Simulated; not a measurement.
# CoO6TeF2, LDA with spin-orbit coupling: a self-consistent calculation at fixed positions

Program: an electronic-structure code (development build), plane waves with its own PAW datasets. The cell is a known structure type with other elements put in, at an estimated volume. It was generated, and needn't be a real material.

## Input

Lengths are in Å, energies in eV and positions fractional. Keys for the starting density, mixing and convergence are left out.

```yaml
crystal:
  lattice:
    - [0.0, 4.809558, 0.0]
    - [4.809558, 0.0, 0.0]
    - [2.404779, 2.404779, -3.717787]
  atoms:
    - { symbol: Co, position: [0.0, 0.0, 0.0] }
    - { symbol: O, position: [0.244, 0.263, 0.0] }
    - { symbol: O, position: [0.263, 0.756, 0.0] }
    - { symbol: O, position: [0.756, 0.737, 0.0] }
    - { symbol: O, position: [0.737, 0.244, 0.0] }
    - { symbol: Te, position: [0.5, 0.5, 0.0] }
    - { symbol: O, position: [0.281, 0.281, 0.438] }
    - { symbol: O, position: [0.719, 0.719, 0.562] }
    - { symbol: F, position: [0.75, 0.25, 0.5] }
    - { symbol: F, position: [0.25, 0.75, 0.5] }
kpoints:
  mp_grid: { grid: [5, 5, 5], shift: [0.0, 0.0, 0.0] }
magnetization:
  noncollinear: true
  spin_orbit: true
scf:
  occupations: { method: fermi_dirac }
hamiltonian:
  pseudopotentials: { kind: paw_fr }
  xc: lda
basis:
  ecutwfc: 420
```

## Result

- Free energy: -16784.5497 eV per cell, -1678.4550 eV per atom (its zero depends on the PAW datasets)
- Energy extrapolated to zero smearing: -16784.3712 eV per cell
- Valence electrons: 83
- k-points at the start of the run: 21
- Spin: spinor wavefunctions, with every site's spin moment under 0.01 μB

Electrons near each atom are the smooth valence density's integral over a sphere (radii in Å: Co 1.39, O 0.95, Te 1.40, F 0.96). The spheres may overlap, only waves up to 11 Å⁻¹ are summed, and the values aren't ionic charges.

| Atom | Electrons |
|---|---|
| Co 1 | 18.86 |
| O 2 | 5.91 |
| O 3 | 5.91 |
| O 4 | 5.91 |
| O 5 | 5.91 |
| Te 6 | 19.53 |
| O 7 | 5.83 |
| O 8 | 5.83 |
| F 9 | 6.46 |
| F 10 | 6.46 |

Long-wave Fourier components of the smooth valence density, as its integral over the cell times exp(-iG·r), in electrons:

| h k l | d, Å | Re | Im |
|---|---|---|---|
| 0 1 0 | 4.038 | 0.21 | 0.00 |
| 0 1 1 | 4.038 | 0.21 | 0.00 |
| 1 0 0 | 4.038 | 0.21 | 0.00 |
| 1 0 1 | 4.038 | 0.21 | 0.00 |
| 0 0 1 | 3.718 | 22.8 | 0.00 |
| 1 1 1 | 3.401 | 20.9 | 0.00 |
| 1 -1 0 | 3.401 | 20.9 | 0.00 |
| 1 1 0 | 2.509 | 21.4 | 0.00 |
| 1 1 2 | 2.509 | 21.4 | 0.00 |
| 1 -1 1 | 2.509 | 21.4 | 0.00 |
| 1 -1 -1 | 2.509 | 21.4 | 0.00 |
| 0 2 1 | 2.405 | 20.3 | 0.00 |
| 2 0 1 | 2.405 | 20.3 | 0.00 |
| 0 1 2 | 2.203 | 6.84 | 0.00 |

This state isn't known to be the ground state.
